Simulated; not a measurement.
# Zr4C2S2, PBEsol: a self-consistent calculation at fixed positions

Program: an electronic-structure code (development build), plane waves with its own PAW datasets. The cell is strained, with displaced atoms. It was generated, and needn't be a real material.

## Input

Lengths are in Å, energies in eV and positions fractional. Keys for the starting density, mixing and convergence are left out.

```yaml
crystal:
  lattice:
    - [1.75086, 2.87838, 0.066899]
    - [-1.75661, 2.881699, 0.102255]
    - [-0.126078, 0.348255, 12.256037]
  atoms:
    - { symbol: Zr, position: [0.365958, 0.331156, 0.107382] }
    - { symbol: Zr, position: [0.680853, 0.662742, 0.612306] }
    - { symbol: Zr, position: [0.325386, 0.336748, 0.405172] }
    - { symbol: Zr, position: [0.642582, 0.687802, 0.89364] }
    - { symbol: C, position: [0.988776, 0.975563, 0.00437] }
    - { symbol: C, position: [0.039934, 0.008227, 0.502238] }
    - { symbol: S, position: [0.699947, 0.641586, 0.254526] }
    - { symbol: S, position: [0.326207, 0.351718, 0.753731] }
kpoints:
  mp_grid: { grid: [6, 6, 2], shift: [0.0, 0.0, 0.0] }
magnetization:
  spin_polarized: false
scf:
  occupations: { method: cold, width: 0.0188 }
  lower_state_search: "off"
hamiltonian:
  pseudopotentials: { kind: paw }
  xc: pbesol
basis:
  ecutwfc: 420
```

## Result

- Free energy: -18788.6082 eV per cell, -2348.5760 eV per atom (its zero depends on the PAW datasets)
- Energy extrapolated to zero smearing: -18788.6081 eV per cell
- Valence electrons: 68
- k-points at the start of the run: 40
- Spin: not polarised

Electrons near each atom are the smooth valence density's integral over a sphere (radii in Å: Zr 1.40, C 1.06, S 1.32). The spheres may overlap, only waves up to 11 Å⁻¹ are summed, and the values aren't ionic charges.

| Atom | Electrons |
|---|---|
| Zr 1 | 10.21 |
| Zr 2 | 10.23 |
| Zr 3 | 10.31 |
| Zr 4 | 10.21 |
| C 5 | 3.77 |
| C 6 | 3.85 |
| S 7 | 5.54 |
| S 8 | 5.64 |

Long-wave Fourier components of the smooth valence density, as the integral over the cell of the density times exp(-iG·r), in electrons:

| h k l | d, Å | Re | Im |
|---|---|---|---|
| 0 0 1 | 12.239 | -0.29 | 0.89 |
| 0 0 2 | 6.119 | 7.11 | -0.40 |
| 0 0 3 | 4.080 | -0.94 | -1.00 |
| 0 0 4 | 3.060 | -10.6 | 1.43 |
| 0 1 0 | 2.996 | -9.70 | 0.47 |
| 1 0 0 | 2.993 | -10.0 | 0.04 |
| 0 1 1 | 2.942 | -7.60 | 1.16 |
| 1 0 1 | 2.916 | -8.79 | 0.72 |
| 1 0 -1 | 2.899 | 5.28 | 1.44 |
| 0 1 -1 | 2.879 | 9.07 | 0.80 |
| 1 1 0 | 2.877 | -8.54 | 0.47 |
| 1 1 1 | 2.837 | 9.07 | 0.51 |
| 1 1 -1 | 2.765 | -6.35 | 1.80 |
| 0 1 2 | 2.743 | 3.95 | -0.16 |

This state isn't known to be the ground state.
